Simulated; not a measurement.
# SnWS4Cu2, a composed functional: a self-consistent calculation at fixed positions

Program: an electronic-structure code (development build), plane waves with its own PAW datasets. The cell is a known structure type with other elements put in, at an estimated volume. It was generated, and needn't be a real material.

## Input

Lengths are in Å, energies in eV and positions fractional. Keys for the starting density, mixing and convergence are left out.

```yaml
crystal:
  lattice:
    - [0.0, 5.435865, 0.0]
    - [5.435865, 0.0, 0.0]
    - [2.717933, 2.717933, -5.434757]
  atoms:
    - { symbol: Sn, position: [0.5, 0.5, 0.0] }
    - { symbol: W, position: [0.0, 0.0, 0.0] }
    - { symbol: S, position: [0.3753, 0.3753, 0.7336] }
    - { symbol: S, position: [0.6247, 0.1089, 0.2664] }
    - { symbol: S, position: [0.8911, 0.8911, 0.7336] }
    - { symbol: S, position: [0.1089, 0.6247, 0.2664] }
    - { symbol: Cu, position: [0.75, 0.25, 0.5] }
    - { symbol: Cu, position: [0.25, 0.75, 0.5] }
kpoints:
  mp_grid: { grid: [2, 2, 2], shift: [0, 0, 0] }
magnetization:
  spin_polarized: false
scf:
  occupations: { method: fermi_dirac, width: 0.0196 }
hamiltonian:
  pseudopotentials: { kind: paw }
  xc:
    exchange: pbe
    correlation: pbe
    exx: [{ coeff: 0.161, omega: 0.676 }, { coeff: 0.138 }]
basis:
  ecutwfc: 420
```

## Result

The hybrid ran on the mesh above. Its free energy and density were then corrected to a 4×4×4 mesh, by adding the change that a PBE run showed between the two meshes.

- Free energy: -33269.8590 eV per cell, -4158.7324 eV per atom (its zero depends on the PAW datasets)
- Valence electrons: 90
- k-points at the start of the run: 4
- Spin: not polarised

Electrons near each atom are the smooth valence density's integral over a sphere (radii in Å: Sn 1.40, W 1.40, S 1.32, Cu 1.40). The spheres may overlap, only waves up to 11 Å⁻¹ are summed, and the values aren't ionic charges.

| Atom | Electrons |
|---|---|
| Sn 1 | 12.37 |
| W 2 | 12.49 |
| S 3 | 5.56 |
| S 4 | 5.56 |
| S 5 | 5.56 |
| S 6 | 5.56 |
| Cu 7 | 18.80 |
| Cu 8 | 18.80 |

Long-wave Fourier components of the smooth valence density, as its integral over the cell times exp(-iG·r), in electrons:

| h k l | d, Å | Re | Im |
|---|---|---|---|
| 0 0 1 | 5.435 | -14.0 | 0.00 |
| 0 1 1 | 4.862 | 0.34 | 0.00 |
| 1 0 1 | 4.862 | 0.34 | 0.00 |
| 0 1 0 | 4.862 | 0.34 | 0.00 |
| 1 0 0 | 4.862 | 0.34 | 0.00 |
| 1 1 1 | 3.844 | -13.1 | 0.00 |
| 1 -1 0 | 3.844 | -13.1 | 0.00 |
| 1 1 0 | 3.138 | 45.8 | 11.3 |
| 1 1 2 | 3.138 | 45.8 | -11.3 |
| 1 -1 1 | 3.138 | 45.8 | 11.3 |
| 1 -1 -1 | 3.138 | 45.8 | -11.3 |
| 0 1 2 | 3.015 | -1.26 | 0.00 |
| 1 0 2 | 3.015 | -1.26 | 0.00 |
| 0 1 -1 | 3.015 | -1.26 | 0.00 |

This state isn't known to be the ground state.
